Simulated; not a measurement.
# Cl8Cu2Cs4, a composed functional: a self-consistent calculation at fixed positions

Program: an electronic-structure code (development build), plane waves with its own PAW datasets. The cell is a slab in vacuum. It was generated, and needn't be a real material.

## Input

Lengths are in Å, energies in eV and positions fractional. Keys for the starting density, mixing and convergence are left out.

```yaml
crystal:
  lattice:
    - [7.129759, 0.0, 0.0]
    - [0.239958, 7.314001, 0.0]
    - [0.0, 0.0, 21.70282827]
  atoms:
    - { symbol: Cl, position: [0.050198, 0.753523, 0.60466661] }
    - { symbol: Cl, position: [0.512737, 0.255396, 0.39165402] }
    - { symbol: Cl, position: [0.013929, 0.754454, 0.39572944] }
    - { symbol: Cl, position: [0.544898, 0.260466, 0.60834598] }
    - { symbol: Cl, position: [0.791779, 0.990599, 0.49816736] }
    - { symbol: Cl, position: [0.290465, 0.008909, 0.50009345] }
    - { symbol: Cl, position: [0.267779, 0.514287, 0.50184896] }
    - { symbol: Cl, position: [0.759963, 0.479124, 0.49716835] }
    - { symbol: Cu, position: [0.04248, 0.762005, 0.498088] }
    - { symbol: Cu, position: [0.528731, 0.248638, 0.49755994] }
    - { symbol: Cs, position: [0.022628, 0.258883, 0.40062735] }
    - { symbol: Cs, position: [0.551523, 0.777106, 0.59993408] }
    - { symbol: Cs, position: [0.064167, 0.246368, 0.60055337] }
    - { symbol: Cs, position: [0.51791, 0.747945, 0.40012748] }
kpoints:
  mp_grid: { grid: [3, 3, 1], shift: [0.5, 0.0, 0.0] }
magnetization:
  spin_polarized: false
scf:
  occupations: { method: gaussian, width: 0.0186 }
  lower_state_search: "off"
hamiltonian:
  pseudopotentials: { kind: paw }
  xc: { exchange: { pbe: 0.52, b88: 0.48 }, correlation: pbesol }
efield:
  axis: 3
  dipole_correction: true
  amplitude: 0.185
basis:
  ecutwfc: 420
```

## Result

- Free energy: -44731.6214 eV per cell, -3195.1158 eV per atom (its zero depends on the PAW datasets)
- Energy extrapolated to zero smearing: -44731.6173 eV per cell
- Valence electrons: 130
- k-points at the start of the run: 5
- Spin: not polarised

Electrons near each atom are the smooth valence density's integral over a sphere (radii in Å: Cl 1.28, Cu 1.40, Cs 1.40). The spheres may overlap, only waves up to 11 Å⁻¹ are summed, and the values aren't ionic charges.

| Atom | Electrons |
|---|---|
| Cl 1 | 6.20 |
| Cl 2 | 6.22 |
| Cl 3 | 6.23 |
| Cl 4 | 6.19 |
| Cl 5 | 6.23 |
| Cl 6 | 6.26 |
| Cl 7 | 6.23 |
| Cl 8 | 6.23 |
| Cu 9 | 18.48 |
| Cu 10 | 18.33 |
| Cs 11 | 6.70 |
| Cs 12 | 6.70 |
| Cs 13 | 6.70 |
| Cs 14 | 6.70 |

Long-wave Fourier components of the smooth valence density, as its integral over the cell times exp(-iG·r), in electrons:

| h k l | d, Å | Re | Im |
|---|---|---|---|
| 0 0 1 | 21.703 | -116 | -0.63 |
| 0 0 2 | 10.851 | 80.2 | 1.26 |
| 0 1 0 | 7.314 | 2.11 | -0.43 |
| 0 0 3 | 7.234 | -41.4 | -1.87 |
| 1 0 0 | 7.126 | -0.95 | -2.45 |
| 0 1 1 | 6.931 | -1.99 | 1.07 |
| 0 1 -1 | 6.931 | -2.00 | -0.67 |
| 1 0 1 | 6.770 | 1.18 | 2.21 |
| 1 0 -1 | 6.770 | 0.17 | 2.32 |
| 0 1 2 | 6.065 | 1.75 | -1.02 |
| 0 1 -2 | 6.065 | 1.67 | 1.60 |
| 1 0 2 | 5.956 | -0.97 | -1.68 |
| 1 0 -2 | 5.956 | 0.78 | -1.91 |
| 0 0 4 | 5.426 | 16.4 | 2.43 |

This state isn't known to be the ground state.
